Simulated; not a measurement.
# F14I2, PBE: a self-consistent calculation at fixed positions

Program: an electronic-structure code (development build), plane waves with its own PAW datasets. The cell matches entry 2310565 of the Crystallography Open Database, at 0.997 times its volume per atom.

## Input

Lengths are in Å, energies in eV and positions fractional. Keys for the starting density, mixing and convergence are left out.

```yaml
crystal:
  lattice:
    - [-8.731849, 0.0, 0.0]
    - [0.0, -4.430864, 3.067137]
    - [0.0, 4.430864, 3.067137]
  atoms:
    - { symbol: F, position: [0.93, 0.1645, 0.3373] }
    - { symbol: F, position: [0.07, 0.3373, 0.1645] }
    - { symbol: F, position: [0.57, 0.6645, 0.8373] }
    - { symbol: F, position: [0.43, 0.8373, 0.6645] }
    - { symbol: I, position: [0.0, 0.0, 0.0] }
    - { symbol: I, position: [0.5, 0.5, 0.5] }
    - { symbol: F, position: [0.1661, 0.9164, 0.1594] }
    - { symbol: F, position: [0.8339, 0.1594, 0.9164] }
    - { symbol: F, position: [0.3339, 0.4164, 0.6594] }
    - { symbol: F, position: [0.6661, 0.6594, 0.4164] }
    - { symbol: F, position: [0.0, 0.296, 0.296] }
    - { symbol: F, position: [0.5, 0.796, 0.796] }
    - { symbol: F, position: [0.8831, 0.9365, 0.2613] }
    - { symbol: F, position: [0.1169, 0.2613, 0.9365] }
    - { symbol: F, position: [0.6169, 0.4365, 0.7613] }
    - { symbol: F, position: [0.3831, 0.7613, 0.4365] }
kpoints:
  mp_grid: { grid: [2, 4, 4], shift: [0.0, 0.5, 0.5] }
magnetization:
  spin_polarized: false
scf:
  occupations: { method: fermi_dirac }
  lower_state_search: "off"
hamiltonian:
  pseudopotentials: { kind: paw }
  xc: pbe
basis:
  ecutwfc: 420
```

## Result

- Free energy: -26187.8702 eV per cell, -1636.7419 eV per atom (its zero depends on the PAW datasets)
- Energy extrapolated to zero smearing: -26187.8434 eV per cell
- Valence electrons: 132
- k-points at the start of the run: 12
- Spin: not polarised

Electrons near each atom are the smooth valence density's integral over a sphere (radii in Å: F 0.96, I 1.40). The spheres may overlap, only waves up to 11 Å⁻¹ are summed, and the values aren't ionic charges.

| Atom | Electrons |
|---|---|
| F 1 | 9.36 |
| F 2 | 9.36 |
| F 3 | 9.36 |
| F 4 | 9.36 |
| I 5 | 17.70 |
| I 6 | 17.70 |
| F 7 | 6.82 |
| F 8 | 6.82 |
| F 9 | 6.82 |
| F 10 | 6.82 |
| F 11 | 10.33 |
| F 12 | 10.33 |
| F 13 | 7.50 |
| F 14 | 7.50 |
| F 15 | 7.50 |
| F 16 | 7.50 |

Long-wave Fourier components of the smooth valence density, as its integral over the cell times exp(-iG·r), in electrons:

| h k l | d, Å | Re | Im |
|---|---|---|---|
| 0 1 -1 | 4.431 | 38.5 | 0.00 |
| 1 0 1 | 4.367 | 38.4 | -37.6 |
| 1 0 -1 | 4.367 | 38.4 | 37.6 |
| 1 1 0 | 4.367 | 38.4 | -37.6 |
| 1 -1 0 | 4.367 | 38.4 | 37.6 |
| 2 0 0 | 4.366 | 42.7 | 0.00 |
| 1 1 -1 | 3.951 | -2.06 | 0.00 |
| 1 -1 1 | 3.951 | 2.06 | 0.00 |
| 2 0 1 | 3.301 | 2.25 | -16.6 |
| 2 0 -1 | 3.301 | -2.25 | -16.6 |
| 2 1 0 | 3.301 | -2.25 | 16.6 |
| 2 -1 0 | 3.301 | 2.25 | 16.6 |
| 2 1 -1 | 3.110 | 36.4 | 0.00 |
| 2 -1 1 | 3.110 | 36.4 | 0.00 |

This state isn't known to be the ground state.
